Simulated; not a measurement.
# Cl2K2F8, a composed functional: a self-consistent calculation at fixed positions

Program: an electronic-structure code (development build), plane waves with its own PAW datasets. The cell is a known structure type with other elements put in, then strained and with its atoms displaced. It was generated, and needn't be a real material.

## Input

Lengths are in Å, energies in eV and positions fractional. Keys for the starting density, mixing and convergence are left out.

```yaml
crystal:
  lattice:
    - [0.016737, 6.130052, -0.004402]
    - [6.150096, 0.016737, -0.001139]
    - [3.084448, 3.077382, -5.53644]
  atoms:
    - { symbol: Cl, position: [0.509503, 0.994877, 0.013026] }
    - { symbol: Cl, position: [0.000904, 0.498506, 0.006486] }
    - { symbol: K, position: [0.746594, 0.752217, 0.499935] }
    - { symbol: K, position: [0.253818, 0.252757, 0.493969] }
    - { symbol: F, position: [0.542908, 0.03305, 0.239241] }
    - { symbol: F, position: [0.035518, 0.228374, 0.242965] }
    - { symbol: F, position: [0.226551, 0.717301, 0.242417] }
    - { symbol: F, position: [0.71996, 0.532075, 0.247639] }
    - { symbol: F, position: [0.952781, 0.768464, 0.770545] }
    - { symbol: F, position: [0.455464, 0.960329, 0.75346] }
    - { symbol: F, position: [0.275835, 0.469549, 0.753473] }
    - { symbol: F, position: [0.77815, 0.282766, 0.760846] }
kpoints:
  mp_grid: { grid: [4, 4, 3], shift: [0.0, 0.5, 0.5] }
magnetization:
  spin_polarized: false
scf:
  occupations: { method: fermi_dirac, width: 0.0463 }
  lower_state_search: "off"
hamiltonian:
  pseudopotentials: { kind: paw }
  xc: { exchange: r2scan, correlation: pbesol }
basis:
  ecutwfc: 500
```

## Result

- Free energy: -11748.4223 eV per cell, -979.0352 eV per atom (its zero depends on the PAW datasets)
- Energy extrapolated to zero smearing: -11748.4223 eV per cell
- Valence electrons: 88
- k-points at the start of the run: 24
- Spin: not polarised

Electrons near each atom are the smooth valence density's integral over a sphere (radii in Å: Cl 1.28, K 1.40, F 0.96). The spheres may overlap, only waves up to 11 Å⁻¹ are summed, and the values aren't ionic charges.

| Atom | Electrons |
|---|---|
| Cl 1 | 6.12 |
| Cl 2 | 6.18 |
| K 3 | 7.84 |
| K 4 | 7.84 |
| F 5 | 6.67 |
| F 6 | 6.67 |
| F 7 | 6.64 |
| F 8 | 6.65 |
| F 9 | 6.65 |
| F 10 | 6.62 |
| F 11 | 6.64 |
| F 12 | 6.63 |

Long-wave Fourier components of the smooth valence density, as the integral over the cell of the density times exp(-iG·r), in electrons:

| h k l | d, Å | Re | Im |
|---|---|---|---|
| 0 0 1 | 5.534 | -1.06 | -0.81 |
| 0 1 1 | 5.377 | -0.47 | 0.18 |
| 0 1 0 | 5.375 | -1.16 | 0.50 |
| 1 0 1 | 5.366 | 0.93 | 0.93 |
| 1 0 0 | 5.359 | -0.45 | 0.59 |
| 1 1 1 | 4.354 | -10.5 | 0.61 |
| 1 -1 0 | 4.330 | -11.9 | 1.23 |
| 1 1 2 | 3.424 | -18.9 | 1.90 |
| 1 1 0 | 3.419 | -19.8 | -0.26 |
| 1 -1 1 | 3.411 | -18.3 | 0.02 |
| 1 -1 -1 | 3.409 | -20.2 | -0.35 |
| 0 1 2 | 3.164 | 0.60 | -0.91 |
| 0 1 -1 | 3.163 | 0.93 | 0.61 |
| 1 0 2 | 3.163 | -0.63 | 1.70 |

This state isn't known to be the ground state.
